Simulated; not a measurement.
# Cl12Dy4, a composed functional: a self-consistent calculation at fixed positions

Program: an electronic-structure code (development build), plane waves with its own PAW datasets. The cell is a slab in vacuum. It was generated, and needn't be a real material.

## Input

Lengths are in Å, energies in eV and positions fractional. Keys for the starting density, mixing and convergence are left out.

```yaml
crystal:
  lattice:
    - [8.333751, 0.0, 0.0]
    - [-0.171571, -8.147469, 0.0]
    - [0.0, 0.0, 16.77846]
  atoms:
    - { symbol: Cl, position: [0.761814, 0.076993, 0.120999] }
    - { symbol: Cl, position: [0.743968, 0.380732, 0.282821] }
    - { symbol: Cl, position: [0.250356, 0.246128, 0.040789] }
    - { symbol: Cl, position: [0.252168, 0.568034, 0.199875] }
    - { symbol: Cl, position: [0.438751, 0.850053, 0.067142] }
    - { symbol: Cl, position: [0.431695, 0.15898, 0.22831] }
    - { symbol: Cl, position: [0.934905, 0.475343, 0.089268] }
    - { symbol: Cl, position: [0.94313, 0.791104, 0.252103] }
    - { symbol: Cl, position: [0.569476, 0.474748, 0.09069] }
    - { symbol: Cl, position: [0.568509, 0.788121, 0.246767] }
    - { symbol: Cl, position: [0.075887, 0.837832, 0.073862] }
    - { symbol: Cl, position: [0.069744, 0.164563, 0.230595] }
    - { symbol: Dy, position: [0.748308, 0.745797, 0.118133] }
    - { symbol: Dy, position: [0.745828, 0.062101, 0.278466] }
    - { symbol: Dy, position: [0.248711, 0.578349, 0.043765] }
    - { symbol: Dy, position: [0.252007, 0.892207, 0.205217] }
kpoints:
  mp_grid: { grid: [2, 3, 1], shift: [0.5, 0.5, 0.0] }
magnetization:
  spin_polarized: false
scf:
  occupations: { method: fermi_dirac }
  lower_state_search: "off"
hamiltonian:
  pseudopotentials: { kind: paw }
  xc:
    exchange: { pbe: { weight: 1.0, kappa: 1.239, mu: 0.2212 } }
    correlation: pbe
basis:
  ecutwfc: 420
```

## Result

- Free energy: -55466.6599 eV per cell, -3466.6662 eV per atom (its zero depends on the PAW datasets)
- Energy extrapolated to zero smearing: -55465.0122 eV per cell
- Valence electrons: 164
- k-points at the start of the run: 3
- Spin: not polarised

Electrons near each atom are the smooth valence density's integral over a sphere (radii in Å: Cl 1.28, Dy 1.40). The spheres may overlap, only waves up to 11 Å⁻¹ are summed, and the values aren't ionic charges.

| Atom | Electrons |
|---|---|
| Cl 1 | 6.22 |
| Cl 2 | 6.16 |
| Cl 3 | 6.13 |
| Cl 4 | 6.24 |
| Cl 5 | 6.27 |
| Cl 6 | 6.20 |
| Cl 7 | 6.18 |
| Cl 8 | 6.27 |
| Cl 9 | 6.19 |
| Cl 10 | 6.29 |
| Cl 11 | 6.30 |
| Cl 12 | 6.17 |
| Dy 13 | 17.77 |
| Dy 14 | 17.78 |
| Dy 15 | 17.78 |
| Dy 16 | 17.79 |

Long-wave Fourier components of the smooth valence density, as the integral over the cell of the density times exp(-iG·r), in electrons:

| h k l | d, Å | Re | Im |
|---|---|---|---|
| 0 0 1 | 16.779 | 73.4 | -117 |
| 0 0 2 | 8.389 | -32.6 | -67.5 |
| 1 0 0 | 8.332 | -0.62 | -0.59 |
| 0 1 0 | 8.148 | 14.0 | 29.9 |
| 1 0 1 | 7.463 | 10.5 | -17.6 |
| 1 0 -1 | 7.463 | -10.8 | -18.5 |
| 0 1 1 | 7.329 | 3.84 | 0.59 |
| 0 1 -1 | 7.329 | -32.4 | 50.1 |
| 1 0 2 | 5.912 | -10.2 | -21.0 |
| 1 0 -2 | 5.912 | 11.0 | -21.0 |
| 1 -1 0 | 5.888 | -8.27 | 13.9 |
| 0 1 2 | 5.845 | -9.63 | 11.9 |
| 0 1 -2 | 5.845 | -70.1 | -1.28 |
| 1 1 0 | 5.765 | 6.94 | 13.8 |

This state isn't known to be the ground state. Spin polarisation was switched off, and a magnetic state may lie much lower.
